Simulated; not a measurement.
# F6ReK2, PBE: a self-consistent calculation at fixed positions

Program: an electronic-structure code (development build), plane waves with its own PAW datasets. The cell is a slab in vacuum. It was generated, and needn't be a real material.

## Input

Lengths are in Å, energies in eV and positions fractional. Keys for the starting density, mixing and convergence are left out.

```yaml
crystal:
  lattice:
    - [5.73841, 0.0, 0.0]
    - [-0.042446, 4.51764, 0.0]
    - [0.0, 0.0, 12.593513]
  atoms:
    - { symbol: F, position: [0.992681, 0.734339, 0.25339] }
    - { symbol: F, position: [0.500284, 0.771485, 0.23945] }
    - { symbol: F, position: [0.22735, 0.763501, 0.067154] }
    - { symbol: F, position: [0.510129, 0.199515, 0.128604] }
    - { symbol: F, position: [0.240578, 0.247954, 0.317256] }
    - { symbol: F, position: [0.008687, 0.215759, 0.144121] }
    - { symbol: Re, position: [0.274837, 0.987443, 0.19379] }
    - { symbol: K, position: [0.786722, 0.313538, 0.329268] }
    - { symbol: K, position: [0.747223, 0.709908, 0.069206] }
kpoints:
  mp_grid: { grid: [3, 4, 1], shift: [0.0, 0.5, 0.0] }
magnetization:
  spin_polarized: false
scf:
  occupations: { method: fermi_dirac }
  lower_state_search: "off"
hamiltonian:
  pseudopotentials: { kind: paw }
  xc: pbe
basis:
  ecutwfc: 420
```

## Result

- Free energy: -18796.3088 eV per cell, -2088.4788 eV per atom (its zero depends on the PAW datasets)
- Energy extrapolated to zero smearing: -18796.1251 eV per cell
- Valence electrons: 75
- k-points at the start of the run: 6
- Spin: not polarised

Electrons near each atom are the smooth valence density's integral over a sphere (radii in Å: F 0.96, Re 1.40, K 1.40). The spheres may overlap, only waves up to 11 Å⁻¹ are summed, and the values aren't ionic charges.

| Atom | Electrons |
|---|---|
| F 1 | 6.71 |
| F 2 | 6.89 |
| F 3 | 6.75 |
| F 4 | 6.80 |
| F 5 | 6.72 |
| F 6 | 6.74 |
| Re 7 | 14.90 |
| K 8 | 7.84 |
| K 9 | 7.83 |

Long-wave Fourier components of the smooth valence density, as the integral over the cell of the density times exp(-iG·r), in electrons:

| h k l | d, Å | Re | Im |
|---|---|---|---|
| 0 0 1 | 12.594 | 21.6 | -58.2 |
| 0 0 2 | 6.297 | -24.1 | -21.5 |
| 1 0 0 | 5.738 | 1.16 | -10.7 |
| 1 0 1 | 5.222 | -12.0 | -5.03 |
| 1 0 -1 | 5.222 | 8.30 | -3.07 |
| 0 1 0 | 4.518 | 10.9 | 1.49 |
| 0 1 1 | 4.252 | 4.41 | -0.54 |
| 0 1 -1 | 4.252 | 7.76 | 19.4 |
| 1 0 2 | 4.241 | -7.53 | 11.6 |
| 1 0 -2 | 4.241 | 6.22 | 5.08 |
| 0 0 3 | 4.198 | -4.30 | 0.94 |
| 0 1 2 | 3.671 | 0.27 | -6.75 |
| 0 1 -2 | 3.671 | -14.8 | 14.4 |
| 1 -1 0 | 3.566 | -3.83 | -12.4 |

This state isn't known to be the ground state.
